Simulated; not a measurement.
# FCs, r2SCAN: a self-consistent calculation at fixed positions

Program: an electronic-structure code (development build), plane waves with its own PAW datasets. The cell is a known structure type with other elements put in, at an estimated volume. It was generated, and needn't be a real material.

## Input

Lengths are in Å, energies in eV and positions fractional. Keys for the starting density, mixing and convergence are left out.

```yaml
crystal:
  lattice:
    - [0.0, 4.315571, 0.0]
    - [4.315571, 0.0, 0.0]
    - [2.157786, 2.157786, -3.471516]
  atoms:
    - { symbol: F, position: [0.5, 0.5, 0.0] }
    - { symbol: Cs, position: [0.0, 0.0, 0.0] }
kpoints:
  mp_grid: { grid: [5, 5, 5], shift: [0.0, 0.0, 0.5] }
magnetization:
  spin_polarized: false
scf:
  occupations: { method: fermi_dirac }
  lower_state_search: "off"
hamiltonian:
  pseudopotentials: { kind: paw }
  xc: r2scan
basis:
  ecutwfc: 500
```

## Result

- Free energy: -6498.3671 eV per cell, -3249.1836 eV per atom (its zero depends on the PAW datasets)
- Energy extrapolated to zero smearing: -6498.3671 eV per cell
- Valence electrons: 16
- k-points at the start of the run: 18
- Spin: not polarised

Electrons near each atom are the smooth valence density's integral over a sphere (radii in Å: F 0.96, Cs 1.40). The spheres may overlap, only waves up to 11 Å⁻¹ are summed, and the values aren't ionic charges.

| Atom | Electrons |
|---|---|
| F 1 | 6.68 |
| Cs 2 | 6.68 |

Long-wave Fourier components of the smooth valence density, as the integral over the cell of the density times exp(-iG·r), in electrons:

| h k l | d, Å | Re | Im |
|---|---|---|---|
| 0 1 0 | 3.665 | -1.98 | 0.00 |
| 0 1 1 | 3.665 | -1.98 | 0.00 |
| 1 0 0 | 3.665 | -1.98 | 0.00 |
| 1 0 1 | 3.665 | -1.98 | 0.00 |
| 0 0 1 | 3.471 | 9.97 | 0.00 |
| 1 1 1 | 3.052 | 8.80 | 0.00 |
| 1 -1 0 | 3.052 | 8.80 | 0.00 |
| 1 1 2 | 2.292 | 5.90 | 0.00 |
| 1 1 0 | 2.292 | 5.90 | 0.00 |
| 1 -1 1 | 2.292 | 5.90 | 0.00 |
| 1 -1 -1 | 2.292 | 5.90 | 0.00 |
| 0 2 1 | 2.158 | 5.30 | 0.00 |
| 2 0 1 | 2.158 | 5.30 | 0.00 |
| 0 1 2 | 2.040 | -3.35 | 0.00 |

This state isn't known to be the ground state.
